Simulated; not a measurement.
# I4, LDA: a self-consistent calculation at fixed positions

Program: an electronic-structure code (development build), plane waves with its own PAW datasets. The cell matches entry 9008595 of the Crystallography Open Database, at 0.997 times its volume per atom.

## Input

Lengths are in Å, energies in eV and positions fractional. Keys for the starting density, mixing and convergence are left out.

```yaml
crystal:
  lattice:
    - [-3.63120716, 0.0, 2.39249465]
    - [0.0, -9.78311364, 0.0]
    - [3.63120716, 0.0, 2.39249465]
  atoms:
    - { symbol: I, position: [0.1493, 0.8844, 0.1493] }
    - { symbol: I, position: [0.6493, 0.6156, 0.6493] }
    - { symbol: I, position: [0.8507, 0.1156, 0.8507] }
    - { symbol: I, position: [0.3507, 0.3844, 0.3507] }
kpoints:
  mp_grid: { grid: [5, 2, 5], shift: [0.5, 0.5, 0.5] }
magnetization:
  spin_polarized: false
scf:
  occupations: { method: fermi_dirac }
  lower_state_search: "off"
hamiltonian:
  pseudopotentials: { kind: paw }
  xc: lda
basis:
  ecutwfc: 420
```

## Result

- Free energy: -29423.1440 eV per cell, -7355.7860 eV per atom (its zero depends on the PAW datasets)
- Energy extrapolated to zero smearing: -29423.1434 eV per cell
- Valence electrons: 68
- k-points at the start of the run: 9
- Spin: not polarised

Electrons near each atom are the smooth valence density's integral over a sphere (radii in Å: I 1.40). The spheres may overlap, only waves up to 11 Å⁻¹ are summed, and the values aren't ionic charges.

| Atom | Electrons |
|---|---|
| I 1 | 15.01 |
| I 2 | 15.01 |
| I 3 | 15.01 |
| I 4 | 15.01 |

Long-wave Fourier components of the smooth valence density, as its integral over the cell times exp(-iG·r), in electrons:

| h k l | d, Å | Re | Im |
|---|---|---|---|
| 0 2 0 | 4.892 | 6.45 | 0.00 |
| 0 1 1 | 3.699 | 20.7 | 0.00 |
| 0 1 -1 | 3.699 | 20.7 | 0.00 |
| 1 1 0 | 3.699 | 20.7 | 0.00 |
| 1 -1 0 | 3.699 | 20.7 | 0.00 |
| 1 0 -1 | 3.631 | 46.1 | 0.00 |
| 0 2 1 | 3.095 | 33.1 | 0.00 |
| 0 2 -1 | 3.095 | -33.1 | 0.00 |
| 1 2 0 | 3.095 | 33.1 | 0.00 |
| 1 -2 0 | 3.095 | -33.1 | 0.00 |
| 1 2 -1 | 2.916 | 4.71 | 0.00 |
| 1 -2 -1 | 2.916 | 4.71 | 0.00 |
| 0 3 1 | 2.526 | -11.9 | 0.00 |
| 0 3 -1 | 2.526 | -11.9 | 0.00 |

This state isn't known to be the ground state.
